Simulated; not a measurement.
# BrFe2O4, r2SCAN +U: a self-consistent calculation at fixed positions

Program: an electronic-structure code (development build), plane waves with its own PAW datasets. The cell is a known structure type with other elements put in, at an estimated volume. It was generated, and needn't be a real material.

## Input

Lengths are in Å, energies in eV and positions fractional. Keys for the starting density, mixing and convergence are left out.

```yaml
crystal:
  lattice:
    - [3.5033709, 0.0, 0.0]
    - [-1.75168545, 3.03401125, 0.0]
    - [0.0, -2.02267021, 8.58040631]
  atoms:
    - { symbol: Br, position: [0.0, 0.0, 0.0] }
    - { symbol: Fe, position: [0.21518, 0.43036, 0.64554], spin: 4.0 }
    - { symbol: Fe, position: [0.78482, 0.56964, 0.35446], spin: 4.0 }
    - { symbol: O, position: [0.1281, 0.2562, 0.3843] }
    - { symbol: O, position: [0.8719, 0.7438, 0.6157] }
    - { symbol: O, position: [0.2926, 0.5852, 0.8778] }
    - { symbol: O, position: [0.7074, 0.4148, 0.1222] }
kpoints:
  mp_grid: { grid: [6, 6, 2], shift: [0.0, 0.0, 0.5] }
magnetization:
  spin_polarized: true
scf:
  occupations: { method: gaussian, width: 0.2713 }
hamiltonian:
  pseudopotentials: { kind: paw }
  xc: r2scan
  hubbard:
    projectors: all-electron-ortho-atomic
    sites: [{ species: Fe, l: d, u_eff: 5.61 }]
basis:
  ecutwfc: 500
```

## Result

- Free energy: -14028.3560 eV per cell, -2004.0509 eV per atom (its zero depends on the PAW datasets)
- Energy extrapolated to zero smearing: -14028.3160 eV per cell
- Valence electrons: 63
- k-points at the start of the run: 36 (the crystal's symmetry wasn't imposed)
- Spin: collinear
- Total spin moment of the cell: about 8.4 μB

Electrons near each atom are the smooth valence density's integral over a sphere (radii in Å: Br 1.40, Fe 1.40, O 0.95). The spheres may overlap, only waves up to 11 Å⁻¹ are summed, and the values aren't ionic charges. The spin moments are the program's own, from other spheres that don't overlap.

| Atom | Electrons | Spin moment, μB |
|---|---|---|
| Br 1 | 5.84 | -0.17 |
| Fe 2 | 15.25 | 4.00 |
| Fe 3 | 15.50 | 3.45 |
| O 4 | 5.73 | 0.19 |
| O 5 | 5.74 | 0.26 |
| O 6 | 5.54 | 0.04 |
| O 7 | 5.49 | -0.10 |

Long-wave Fourier components of the smooth valence density, as its integral over the cell times exp(-iG·r), in electrons:

| h k l | d, Å | Re | Im |
|---|---|---|---|
| 0 0 1 | 8.580 | -12.6 | -0.11 |
| 0 0 2 | 4.290 | -0.81 | 0.29 |
| 0 1 -1 | 3.013 | 11.7 | -0.24 |
| 1 0 0 | 3.013 | 11.7 | 0.14 |
| 1 -1 0 | 3.013 | 11.7 | -0.14 |
| 0 1 0 | 2.953 | -25.5 | 0.13 |
| 1 0 -1 | 2.953 | -25.4 | -0.08 |
| 1 -1 1 | 2.953 | -25.4 | 0.08 |
| 0 0 3 | 2.860 | 21.5 | -0.10 |
| 0 1 -2 | 2.744 | 11.4 | 0.19 |
| 1 0 1 | 2.744 | 11.3 | -0.10 |
| 1 -1 -1 | 2.744 | 11.3 | 0.10 |
| 0 1 1 | 2.614 | 7.37 | 0.07 |
| 1 0 -2 | 2.614 | 7.33 | -0.06 |

This state isn't known to be the ground state.
